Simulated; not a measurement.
# As4Th2, PBE: a self-consistent calculation at fixed positions

Program: an electronic-structure code (development build), plane waves with its own PAW datasets. The cell is strained, with displaced atoms. It was generated, and needn't be a real material.

## Input

Lengths are in Å, energies in eV and positions fractional. Keys for the starting density, mixing and convergence are left out.

```yaml
crystal:
  lattice:
    - [4.020681, 0.007425, -0.0413]
    - [0.007425, 4.248941, -0.02366]
    - [-0.086673, -0.049653, 8.286526]
  atoms:
    - { symbol: As, position: [0.075748, 0.003199, 0.991041] }
    - { symbol: As, position: [0.557782, 0.458267, 0.029147] }
    - { symbol: As, position: [0.45973, 0.999696, 0.679134] }
    - { symbol: As, position: [0.907557, 0.528836, 0.340358] }
    - { symbol: Th, position: [0.437638, 0.054008, 0.254115] }
    - { symbol: Th, position: [0.974231, 0.498615, 0.735056] }
kpoints:
  mp_grid: { grid: [5, 4, 2], shift: [0.0, 0.5, 0.0] }
magnetization:
  spin_polarized: false
scf:
  occupations: { method: methfessel_paxton, width: 0.2165 }
  lower_state_search: "off"
hamiltonian:
  pseudopotentials: { kind: paw }
  xc: pbe
basis:
  ecutwfc: 420
```

## Result

- Free energy: -45895.9747 eV per cell, -7649.3291 eV per atom (its zero depends on the PAW datasets)
- Energy extrapolated to zero smearing: -45895.9763 eV per cell
- Valence electrons: 84
- k-points at the start of the run: 20
- Spin: not polarised

Electrons near each atom are the smooth valence density's integral over a sphere (radii in Å: As 1.40, Th 1.40). The spheres may overlap, only waves up to 11 Å⁻¹ are summed, and the values aren't ionic charges.

| Atom | Electrons |
|---|---|
| As 1 | 14.23 |
| As 2 | 14.19 |
| As 3 | 14.19 |
| As 4 | 14.18 |
| Th 5 | 8.77 |
| Th 6 | 8.59 |

Long-wave Fourier components of the smooth valence density, as its integral over the cell times exp(-iG·r), in electrons:

| h k l | d, Å | Re | Im |
|---|---|---|---|
| 0 0 1 | 8.285 | 13.0 | -0.99 |
| 0 1 0 | 4.249 | 0.30 | -3.44 |
| 0 0 2 | 4.142 | -2.30 | -2.27 |
| 1 0 0 | 4.020 | -1.76 | 0.96 |
| 0 1 -1 | 3.798 | 2.79 | -15.9 |
| 0 1 1 | 3.763 | 1.42 | 7.48 |
| 1 0 -1 | 3.647 | -6.94 | 1.76 |
| 1 0 1 | 3.588 | 4.78 | -8.65 |
| 0 1 -2 | 2.983 | 1.47 | 9.40 |
| 0 1 2 | 2.949 | -3.61 | -13.5 |
| 1 1 0 | 2.925 | -7.27 | -12.9 |
| 1 0 -2 | 2.915 | 7.62 | -19.7 |
| 1 -1 0 | 2.915 | -6.00 | -22.4 |
| 1 0 2 | 2.856 | -2.59 | 17.1 |

This state isn't known to be the ground state.
